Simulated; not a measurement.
# IrSn, r2SCAN: a self-consistent calculation at fixed positions

Program: an electronic-structure code (development build), plane waves with its own PAW datasets. The cell is a known structure type with other elements put in, at an estimated volume. It was generated, and needn't be a real material.

## Input

Lengths are in Å, energies in eV and positions fractional. Keys for the starting density, mixing and convergence are left out.

```yaml
crystal:
  lattice:
    - [3.21481, 0.0, 0.0]
    - [0.0, 3.21481, 0.0]
    - [0.0, 0.0, 3.21481]
  atoms:
    - { symbol: Ir, position: [0.5, 0.5, 0.5] }
    - { symbol: Sn, position: [0.0, 0.0, 0.0] }
kpoints:
  mp_grid: { grid: [6, 6, 6], shift: [0.5, 0.5, 0.5] }
magnetization:
  spin_polarized: false
scf:
  occupations: { method: gaussian, width: 0.0988 }
  lower_state_search: "off"
hamiltonian:
  pseudopotentials: { kind: paw }
  xc: r2scan
basis:
  ecutwfc: 500
```

## Result

- Free energy: -17987.0183 eV per cell, -8993.5091 eV per atom (its zero depends on the PAW datasets)
- Energy extrapolated to zero smearing: -17987.0111 eV per cell
- Valence electrons: 31
- k-points at the start of the run: 10
- Spin: not polarised

Electrons near each atom are the smooth valence density's integral over a sphere (radii in Å: Ir 1.40, Sn 1.40). The spheres may overlap, only waves up to 11 Å⁻¹ are summed, and the values aren't ionic charges.

| Atom | Electrons |
|---|---|
| Ir 1 | 16.14 |
| Sn 2 | 12.46 |

Long-wave Fourier components of the smooth valence density, as the integral over the cell of the density times exp(-iG·r), in electrons:

| h k l | d, Å | Re | Im |
|---|---|---|---|
| 0 0 1 | 3.215 | -2.10 | 0.00 |
| 0 1 0 | 3.215 | -2.10 | 0.00 |
| 1 0 0 | 3.215 | -2.10 | 0.00 |
| 0 1 1 | 2.273 | 13.2 | 0.00 |
| 0 1 -1 | 2.273 | 13.2 | 0.00 |
| 1 0 1 | 2.273 | 13.2 | 0.00 |
| 1 0 -1 | 2.273 | 13.2 | 0.00 |
| 1 1 0 | 2.273 | 13.2 | 0.00 |
| 1 -1 0 | 2.273 | 13.2 | 0.00 |
| 1 1 1 | 1.856 | -0.17 | 0.00 |
| 1 1 -1 | 1.856 | -0.17 | 0.00 |
| 1 -1 1 | 1.856 | -0.17 | 0.00 |
| 1 -1 -1 | 1.856 | -0.17 | 0.00 |
| 0 0 2 | 1.607 | 7.28 | 0.00 |

This state isn't known to be the ground state.
